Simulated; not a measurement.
# YV2O8K3, RPBE: a self-consistent calculation at fixed positions

Program: an electronic-structure code (development build), plane waves with its own PAW datasets. The cell matches entry 4331323 of the Crystallography Open Database, at 1.000 times its volume per atom.

## Input

Lengths are in Å, energies in eV and positions fractional. Keys for the starting density, mixing and convergence are left out.

```yaml
crystal:
  lattice:
    - [5.8889, 0.0, 0.0]
    - [-2.94445, 5.09994, 0.0]
    - [0.0, 0.0, 7.6295]
  atoms:
    - { symbol: "Y", position: [0.0, 0.0, 0.5] }
    - { symbol: V, position: [0.6667, 0.3333, 0.7485] }
    - { symbol: V, position: [0.3333, 0.6667, 0.2515] }
    - { symbol: O, position: [0.6667, 0.3333, 0.9587] }
    - { symbol: O, position: [0.3333, 0.6667, 0.0413] }
    - { symbol: O, position: [0.3504, 0.1752, 0.6735] }
    - { symbol: O, position: [0.8248, 0.1752, 0.6735] }
    - { symbol: O, position: [0.8248, 0.6496, 0.6735] }
    - { symbol: O, position: [0.1752, 0.3504, 0.3265] }
    - { symbol: O, position: [0.1752, 0.8248, 0.3265] }
    - { symbol: O, position: [0.6496, 0.8248, 0.3265] }
    - { symbol: K, position: [0.6667, 0.3333, 0.2931] }
    - { symbol: K, position: [0.3333, 0.6667, 0.7069] }
    - { symbol: K, position: [0.0, 0.0, 0.0] }
kpoints:
  mp_grid: { grid: [4, 4, 3], shift: [0.0, 0.0, 0.5] }
magnetization:
  spin_polarized: false
scf:
  occupations: { method: fermi_dirac }
  lower_state_search: "off"
hamiltonian:
  pseudopotentials: { kind: paw }
  xc: rpbe
total_charge: 2
basis:
  ecutwfc: 420
```

## Result

- Free energy: -18893.8157 eV per cell, -1349.5583 eV per atom (its zero depends on the PAW datasets)
- Energy extrapolated to zero smearing: -18893.6174 eV per cell
- Valence electrons: 110
- k-points at the start of the run: 17
- Spin: not polarised

Electrons near each atom are the smooth valence density's integral over a sphere (radii in Å: Y 1.40, V 1.40, O 0.95, K 1.40). The spheres may overlap, only waves up to 11 Å⁻¹ are summed, and the values aren't ionic charges.

| Atom | Electrons |
|---|---|
| Y 1 | 9.02 |
| V 2 | 15.21 |
| V 3 | 15.21 |
| O 4 | 5.67 |
| O 5 | 5.67 |
| O 6 | 5.68 |
| O 7 | 5.68 |
| O 8 | 5.68 |
| O 9 | 5.68 |
| O 10 | 5.68 |
| O 11 | 5.68 |
| K 12 | 7.83 |
| K 13 | 7.83 |
| K 14 | 7.78 |

Long-wave Fourier components of the smooth valence density, as its integral over the cell times exp(-iG·r), in electrons:

| h k l | d, Å | Re | Im |
|---|---|---|---|
| 0 0 1 | 7.630 | -10.8 | 0.00 |
| 0 1 0 | 5.100 | -4.65 | 0.00 |
| 1 0 0 | 5.100 | -4.65 | 0.00 |
| 1 -1 0 | 5.100 | -4.67 | 0.00 |
| 0 1 1 | 4.240 | 12.3 | 0.00 |
| 0 1 -1 | 4.240 | -23.2 | 0.00 |
| 1 0 1 | 4.240 | -23.2 | 0.00 |
| 1 0 -1 | 4.240 | 12.3 | 0.00 |
| 1 -1 1 | 4.240 | 12.3 | 0.00 |
| 1 -1 -1 | 4.240 | -23.2 | 0.00 |
| 0 0 2 | 3.815 | -25.2 | 0.00 |
| 1 0 2 | 3.055 | 16.7 | 0.00 |
| 1 0 -2 | 3.055 | 18.6 | 0.00 |
| 0 1 2 | 3.055 | 18.6 | 0.00 |

This state isn't known to be the ground state.
